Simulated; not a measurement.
# Cu, revPBE: a self-consistent calculation at fixed positions

Program: an electronic-structure code (development build), plane waves with its own PAW datasets. The system is an isolated atom, molecule or cluster in a periodic box.

## Input

Lengths are in Å, energies in eV and positions fractional. Keys for the starting density, mixing and convergence are left out.

```yaml
crystal:
  lattice:
    - [9.941775, 0.0, 0.0]
    - [0.0, 11.997638, 0.0]
    - [0.0, 0.0, 10.666014]
  atoms:
    - { symbol: Cu, position: [0.295117, 0.763008, 0.835117] }
kpoints:
  mp_grid: { grid: [1, 1, 1], shift: [0.0, 0.0, 0.0] }
magnetization:
  spin_polarized: false
scf:
  occupations: { method: methfessel_paxton, width: 0.0456 }
  lower_state_search: "off"
hamiltonian:
  pseudopotentials: { kind: paw }
  xc: revpbe
basis:
  ecutwfc: 420
```

## Result

- Free energy: -6625.5184 eV per cell, -6625.5184 eV per atom (its zero depends on the PAW datasets)
- Energy extrapolated to zero smearing: -6625.5152 eV per cell
- Valence electrons: 19
- k-points at the start of the run: 1
- Spin: not polarised

Electrons near each atom are the smooth valence density's integral over a sphere (radii in Å: Cu 1.40). The spheres may overlap, only waves up to 11 Å⁻¹ are summed, and the values aren't ionic charges.

| Atom | Electrons |
|---|---|
| Cu 1 | 17.91 |

Long-wave Fourier components of the smooth valence density, as its integral over the cell times exp(-iG·r), in electrons:

| h k l | d, Å | Re | Im |
|---|---|---|---|
| 0 1 0 | 11.998 | 1.52 | 18.5 |
| 0 0 1 | 10.666 | 9.43 | 15.9 |
| 1 0 0 | 9.942 | -5.16 | -17.7 |
| 0 1 1 | 7.971 | -14.8 | 10.5 |
| 0 1 -1 | 7.971 | 16.3 | 7.95 |
| 1 1 0 | 7.655 | 16.9 | -6.45 |
| 1 -1 0 | 7.655 | -17.7 | 3.62 |
| 1 0 1 | 7.272 | 12.3 | -13.1 |
| 1 0 -1 | 7.272 | -17.4 | -4.47 |
| 1 1 1 | 6.219 | 13.8 | 11.0 |
| 1 1 -1 | 6.219 | 2.98 | -17.4 |
| 1 -1 1 | 6.219 | -11.9 | -13.1 |
| 1 -1 -1 | 6.219 | -5.77 | 16.7 |
| 0 2 0 | 5.999 | -17.3 | 2.86 |

This state isn't known to be the ground state.
